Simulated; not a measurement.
# OsO2K2Cl4, r2SCAN: a self-consistent calculation at fixed positions

Program: an electronic-structure code (development build), plane waves with its own PAW datasets. The cell is disordered. It was generated, and needn't be a real material. It carries a charge of +1 e.

## Input

Lengths are in Å, energies in eV and positions fractional. Keys for the starting density, mixing and convergence are left out.

```yaml
crystal:
  lattice:
    - [6.034998, 0.382874, 1.126643]
    - [1.129641, 6.709892, -0.007515]
    - [0.081269, -0.766406, 5.841728]
  atoms:
    - { symbol: Os, position: [0.093989, 0.740781, 0.834927] }
    - { symbol: O, position: [0.20047, 0.283006, 0.8149] }
    - { symbol: O, position: [0.902864, 0.320119, 0.47434] }
    - { symbol: K, position: [0.738383, 0.939056, 0.402626] }
    - { symbol: K, position: [0.626942, 0.360447, 0.962456] }
    - { symbol: Cl, position: [0.288864, 0.299173, 0.42423] }
    - { symbol: Cl, position: [0.040194, 0.481519, 0.176814] }
    - { symbol: Cl, position: [0.293158, 0.845072, 0.225448] }
    - { symbol: Cl, position: [0.520305, 0.560213, 0.511809] }
kpoints:
  mp_grid: { grid: [3, 3, 3], shift: [0.0, 0.0, 0.0] }
magnetization:
  spin_polarized: false
scf:
  occupations: { method: tetrahedron }
  lower_state_search: "off"
hamiltonian:
  pseudopotentials: { kind: paw }
  xc: r2scan
total_charge: 1
basis:
  ecutwfc: 500
```

## Result

- Free energy: -19946.0338 eV per cell, -2216.2260 eV per atom (its zero depends on the PAW datasets)
- Valence electrons: 73
- k-points at the start of the run: 14
- Spin: not polarised

Electrons near each atom are the smooth valence density's integral over a sphere (radii in Å: Os 1.40, O 0.95, K 1.40, Cl 1.28). The spheres may overlap, only waves up to 11 Å⁻¹ are summed, and the values aren't ionic charges.

| Atom | Electrons |
|---|---|
| Os 1 | 13.97 |
| O 2 | 5.20 |
| O 3 | 5.24 |
| K 4 | 7.79 |
| K 5 | 7.79 |
| Cl 6 | 5.95 |
| Cl 7 | 5.98 |
| Cl 8 | 6.05 |
| Cl 9 | 6.03 |

Long-wave Fourier components of the smooth valence density, as the integral over the cell of the density times exp(-iG·r), in electrons:

| h k l | d, Å | Re | Im |
|---|---|---|---|
| 0 1 0 | 6.527 | -12.2 | 0.94 |
| 1 0 0 | 5.844 | 8.55 | -9.09 |
| 0 0 1 | 5.697 | -2.72 | 0.07 |
| 1 1 0 | 5.037 | 4.34 | 8.25 |
| 0 1 -1 | 4.725 | -1.17 | 8.61 |
| 1 0 1 | 4.628 | 10.7 | -1.23 |
| 0 1 1 | 3.960 | -5.29 | 0.58 |
| 1 -1 0 | 3.890 | -5.20 | -2.57 |
| 1 1 1 | 3.883 | -1.08 | 11.4 |
| 1 0 -1 | 3.689 | -0.67 | -11.7 |
| 1 -1 1 | 3.676 | 0.01 | -13.1 |
| 1 1 -1 | 3.673 | 12.6 | -0.72 |
| 0 2 0 | 3.264 | -11.7 | 17.1 |
| 1 2 0 | 3.219 | -11.6 | 14.8 |

This state isn't known to be the ground state.
